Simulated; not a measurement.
# Br6Ti2, PBE +U: a self-consistent calculation at fixed positions

Program: an electronic-structure code (development build), plane waves with its own PAW datasets. The cell is a known structure type with other elements put in, then strained and with its atoms displaced. It was generated, and needn't be a real material.

## Input

Lengths are in Å, energies in eV and positions fractional. Keys for the starting density, mixing and convergence are left out.

```yaml
crystal:
  lattice:
    - [3.286607, 5.717545, 0.00033]
    - [-3.286884, 5.717705, 0.016151]
    - [-0.014986, -3.802682, 6.258792]
  atoms:
    - { symbol: Br, position: [0.370275, 0.741466, 0.193175] }
    - { symbol: Br, position: [0.044298, 0.439374, 0.2306] }
    - { symbol: Br, position: [0.75385, 0.072248, 0.262775] }
    - { symbol: Br, position: [0.608949, 0.185999, 0.715904] }
    - { symbol: Br, position: [0.907719, 0.59217, 0.771532] }
    - { symbol: Br, position: [0.322234, 0.861326, 0.741727] }
    - { symbol: Ti, position: [0.396815, 0.2141, 0.979556] }
    - { symbol: Ti, position: [0.62571, 0.704184, 0.006249] }
kpoints:
  mp_grid: { grid: [4, 4, 3], shift: [0.5, 0.0, 0.0] }
magnetization:
  spin_polarized: false
scf:
  occupations: { method: fermi_dirac, width: 0.0378 }
  lower_state_search: "off"
hamiltonian:
  pseudopotentials: { kind: paw }
  xc: pbe
  hubbard:
    projectors: all-electron-ortho-atomic
    sites: [{ species: Ti, l: d, u_eff: 6.47 }]
basis:
  ecutwfc: 420
```

## Result

- Free energy: -21696.1341 eV per cell, -2712.0168 eV per atom (its zero depends on the PAW datasets)
- Energy extrapolated to zero smearing: -21696.1341 eV per cell
- Valence electrons: 66
- k-points at the start of the run: 24
- Spin: not polarised

Electrons near each atom are the smooth valence density's integral over a sphere (radii in Å: Br 1.40, Ti 1.40). The spheres may overlap, only waves up to 11 Å⁻¹ are summed, and the values aren't ionic charges.

| Atom | Electrons |
|---|---|
| Br 1 | 6.11 |
| Br 2 | 6.08 |
| Br 3 | 6.16 |
| Br 4 | 6.05 |
| Br 5 | 6.06 |
| Br 6 | 6.34 |
| Ti 7 | 10.67 |
| Ti 8 | 10.77 |

Eigenvalues of the Hubbard occupation matrices (for one spin):

- Ti 7 3d: 0.05 0.06 0.14 0.16 0.81
- Ti 8 3d: 0.08 0.11 0.24 0.32 0.44

Long-wave Fourier components of the smooth valence density, as its integral over the cell times exp(-iG·r), in electrons:

| h k l | d, Å | Re | Im |
|---|---|---|---|
| 0 0 1 | 6.264 | 21.9 | 1.17 |
| 1 1 -1 | 5.466 | -12.2 | -1.35 |
| 0 1 0 | 5.462 | -0.02 | 2.91 |
| 1 0 0 | 5.449 | -15.0 | 2.66 |
| 1 1 0 | 4.891 | -12.3 | -1.19 |
| 1 0 -1 | 4.879 | -12.8 | 3.31 |
| 0 1 -1 | 4.861 | -2.81 | 1.08 |
| 0 1 1 | 3.635 | -1.62 | 3.53 |
| 1 1 -2 | 3.625 | -6.06 | 0.65 |
| 1 0 1 | 3.620 | -11.4 | -3.88 |
| 1 2 -1 | 3.297 | 3.74 | 3.84 |
| 2 1 -1 | 3.297 | 8.50 | 0.35 |
| 1 -1 0 | 3.287 | -4.17 | -1.32 |
| 1 1 1 | 3.145 | -9.76 | -5.31 |

This state isn't known to be the ground state.
